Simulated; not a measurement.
# S7Pd2P2, a composed functional: a self-consistent calculation at fixed positions

Program: an electronic-structure code (development build), plane waves with its own PAW datasets. The cell is a crystal's, with a point defect. It was generated, and needn't be a real material.

## Input

Lengths are in Å, energies in eV and positions fractional. Keys for the starting density, mixing and convergence are left out.

```yaml
crystal:
  lattice:
    - [5.841203, 0.057632, 0.06169]
    - [1.349598, 6.569289, -0.12603]
    - [0.434645, 1.392108, 8.106077]
  atoms:
    - { symbol: S, position: [0.396227, 0.268838, 0.358829] }
    - { symbol: S, position: [0.584643, 0.747873, 0.629799] }
    - { symbol: S, position: [0.046787, 0.02173, 0.725976] }
    - { symbol: S, position: [0.966562, 0.988062, 0.307851] }
    - { symbol: S, position: [0.195306, 0.539719, 0.672988] }
    - { symbol: S, position: [0.831411, 0.494898, 0.330913] }
    - { symbol: Pd, position: [0.004266, 0.011545, 0.992225] }
    - { symbol: Pd, position: [0.471872, 0.51978, 0.518625] }
    - { symbol: S, position: [0.695484, 0.320932, 0.981538] }
    - { symbol: P, position: [0.724741, 0.23923, 0.262611] }
    - { symbol: P, position: [0.260324, 0.767602, 0.755828] }
kpoints:
  mp_grid: { grid: [3, 3, 3], shift: [0.0, 0.5, 0.0] }
magnetization:
  spin_polarized: false
scf:
  occupations: { method: fermi_dirac }
  lower_state_search: "off"
hamiltonian:
  pseudopotentials: { kind: paw }
  xc: { exchange: r2scan, correlation: pbesol }
basis:
  ecutwfc: 500
```

## Result

- Free energy: -21869.4845 eV per cell, -1988.1350 eV per atom (its zero depends on the PAW datasets)
- Energy extrapolated to zero smearing: -21869.3547 eV per cell
- Valence electrons: 88
- k-points at the start of the run: 14
- Spin: not polarised

Electrons near each atom are the smooth valence density's integral over a sphere (radii in Å: S 1.32, Pd 1.40, P 1.39). The spheres may overlap, only waves up to 11 Å⁻¹ are summed, and the values aren't ionic charges.

| Atom | Electrons |
|---|---|
| S 1 | 5.47 |
| S 2 | 5.56 |
| S 3 | 5.76 |
| S 4 | 5.49 |
| S 5 | 6.07 |
| S 6 | 5.34 |
| Pd 7 | 17.26 |
| Pd 8 | 17.89 |
| S 9 | 5.17 |
| P 10 | 5.43 |
| P 11 | 5.73 |

Long-wave Fourier components of the smooth valence density, as its integral over the cell times exp(-iG·r), in electrons:

| h k l | d, Å | Re | Im |
|---|---|---|---|
| 0 0 1 | 8.129 | -9.58 | 3.45 |
| 0 1 0 | 6.485 | -1.93 | -2.99 |
| 1 0 0 | 5.708 | 3.09 | 0.13 |
| 0 1 1 | 5.479 | 17.3 | -8.06 |
| 1 1 0 | 4.796 | 41.4 | -1.16 |
| 1 0 1 | 4.745 | 40.3 | 4.66 |
| 0 1 -1 | 4.740 | 42.3 | -6.74 |
| 1 0 -1 | 4.601 | 17.5 | 7.21 |
| 1 1 1 | 4.402 | 8.16 | 1.71 |
| 0 0 2 | 4.064 | 14.2 | 1.11 |
| 1 -1 0 | 3.909 | 27.0 | 2.05 |
| 1 1 -1 | 3.904 | 2.92 | -6.65 |
| 0 1 2 | 3.698 | 5.34 | 2.61 |
| 1 -1 -1 | 3.618 | 4.15 | -7.20 |

This state isn't known to be the ground state.
